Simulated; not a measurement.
# Ga4Co4, r2SCANh: a self-consistent calculation at fixed positions

Program: an electronic-structure code (development build), plane waves with its own PAW datasets. The cell is strained, with displaced atoms. It was generated, and needn't be a real material.

## Input

Lengths are in Å, energies in eV and positions fractional. Keys for the starting density, mixing and convergence are left out.

```yaml
crystal:
  lattice:
    - [5.848986, 2.965484, -0.029753]
    - [0.078656, 5.773658, -0.131018]
    - [0.017878, -0.065509, 2.979135]
  atoms:
    - { symbol: Ga, position: [0.26361, 0.099599, 0.4782] }
    - { symbol: Ga, position: [0.225551, 0.687354, 0.585673] }
    - { symbol: Ga, position: [0.715559, 0.380213, 0.462838] }
    - { symbol: Ga, position: [0.765861, 0.866098, 0.56839] }
    - { symbol: Co, position: [0.000335, 0.003653, 0.014744] }
    - { symbol: Co, position: [0.990688, 0.449698, 0.953384] }
    - { symbol: Co, position: [0.480807, 0.238539, 0.051399] }
    - { symbol: Co, position: [0.505725, 0.763164, 0.043689] }
kpoints:
  mp_grid: { grid: [2, 2, 4], shift: [0, 0, 0] }
magnetization:
  spin_polarized: false
scf:
  occupations: { method: gaussian, width: 0.1505 }
hamiltonian:
  pseudopotentials: { kind: paw }
  xc: r2scanh
basis:
  ecutwfc: 500
```

## Result

The hybrid ran on the mesh above. Its free energy and density were then corrected to a 3×4×6 mesh, by adding the change that an r2SCAN run showed between the two meshes.

- Free energy: -35678.9824 eV per cell, -4459.8728 eV per atom (its zero depends on the PAW datasets)
- Valence electrons: 120
- k-points at the start of the run: 12
- Spin: not polarised

Electrons near each atom are the smooth valence density's integral over a sphere (radii in Å: Ga 1.40, Co 1.39). The spheres may overlap, only waves up to 11 Å⁻¹ are summed, and the values aren't ionic charges.

| Atom | Electrons |
|---|---|
| Ga 1 | 12.66 |
| Ga 2 | 12.50 |
| Ga 3 | 12.35 |
| Ga 4 | 12.32 |
| Co 5 | 17.18 |
| Co 6 | 16.80 |
| Co 7 | 16.80 |
| Co 8 | 17.10 |

Long-wave Fourier components of the smooth valence density, as its integral over the cell times exp(-iG·r), in electrons:

| h k l | d, Å | Re | Im |
|---|---|---|---|
| 1 0 0 | 5.808 | -0.45 | -0.59 |
| 1 1 0 | 5.224 | 0.26 | -6.94 |
| 0 1 0 | 5.110 | 7.23 | -0.62 |
| 2 1 0 | 3.256 | 2.82 | -2.75 |
| 1 -1 0 | 3.174 | -1.03 | -4.77 |
| 0 0 1 | 2.977 | 15.1 | 0.13 |
| 2 0 0 | 2.904 | 15.2 | 0.30 |
| 1 2 0 | 2.884 | 12.6 | 9.89 |
| 1 0 1 | 2.663 | 2.19 | 10.4 |
| 1 0 -1 | 2.635 | 0.18 | -11.3 |
| 1 1 -1 | 2.626 | 0.59 | -0.46 |
| 0 1 -1 | 2.625 | 7.80 | -1.79 |
| 2 2 0 | 2.612 | 2.94 | 5.34 |
| 0 2 0 | 2.555 | -5.62 | 9.37 |

This state isn't known to be the ground state.
